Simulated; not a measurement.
# DyNd, PBE: a self-consistent calculation at fixed positions

Program: an electronic-structure code (development build), plane waves with its own PAW datasets. The cell is a known structure type with other elements put in, at an estimated volume. It was generated, and needn't be a real material.

## Input

Lengths are in Å, energies in eV and positions fractional. Keys for the starting density, mixing and convergence are left out.

```yaml
crystal:
  lattice:
    - [0.0, 3.00194097, 3.00194097]
    - [3.00194097, 0.0, 3.00194097]
    - [3.00194097, 3.00194097, 0.0]
  atoms:
    - { symbol: Dy, position: [0.0, 0.0, 0.0], spin: 5, spin_axis: [1.0, 0.0, 0.0] }
    - { symbol: Nd, position: [0.5, 0.5, 0.5], spin: 3, spin_axis: [1.0, 0.0, 0.0] }
kpoints:
  mp_grid: { grid: [5, 5, 5], shift: [0.0, 0.0, 0.0] }
magnetization:
  noncollinear: true
  spin_orbit: false
  spin_spiral: { q: [0.5, 0.0, 0.0] }
scf:
  occupations: { method: fermi_dirac }
hamiltonian:
  pseudopotentials: { kind: paw }
  xc: pbe
basis:
  ecutwfc: 420
```

## Result

- Free energy: -17934.9464 eV per cell, -8967.4732 eV per atom (its zero depends on the PAW datasets)
- Energy extrapolated to zero smearing: -17934.8126 eV per cell
- Valence electrons: 34
- k-points at the start of the run: 19
- Spin: spinor wavefunctions

Electrons near each atom are the smooth valence density's integral over a sphere (radii in Å: Dy 1.40, Nd 1.40). The spheres may overlap, only waves up to 11 Å⁻¹ are summed, and the values aren't ionic charges. The spin moments are the program's own, under a smooth weight round each atom that overlaps its neighbours', so an atom can show some of a neighbour's spin and they needn't add up to the total. Each is in the spiral's frame at its atom.

| Atom | Electrons | Spin moment (x, y, z), μB |
|---|---|---|
| Dy 1 | 18.10 | 4.47, 0.00, 0.00 |
| Nd 2 | 11.85 | 3.18, 0.00, 0.00 |

Long-wave Fourier components of the smooth valence density, as its integral over the cell times exp(-iG·r), in electrons:

| h k l | d, Å | Re | Im |
|---|---|---|---|
| 0 0 1 | 3.466 | 6.08 | 0.00 |
| 0 1 0 | 3.466 | 6.08 | 0.00 |
| 1 0 0 | 3.466 | 6.07 | 0.00 |
| 1 1 1 | 3.466 | 6.08 | 0.00 |
| 0 1 1 | 3.002 | 19.0 | 0.00 |
| 1 0 1 | 3.002 | 19.0 | 0.00 |
| 1 1 0 | 3.002 | 19.0 | 0.00 |
| 1 2 1 | 2.123 | 13.0 | 0.00 |
| 2 1 1 | 2.123 | 13.0 | 0.00 |
| 0 1 -1 | 2.123 | 13.0 | 0.00 |
| 1 0 -1 | 2.123 | 13.0 | 0.00 |
| 1 1 2 | 2.123 | 13.0 | 0.00 |
| 1 -1 0 | 2.123 | 13.0 | 0.00 |
| 0 1 2 | 1.810 | 5.13 | 0.00 |

A later search on this cell and these settings reached a state 9.6 meV per atom lower, so the state above isn't the ground state. An open f shell has many self-consistent states, and a run often ends in a higher one.
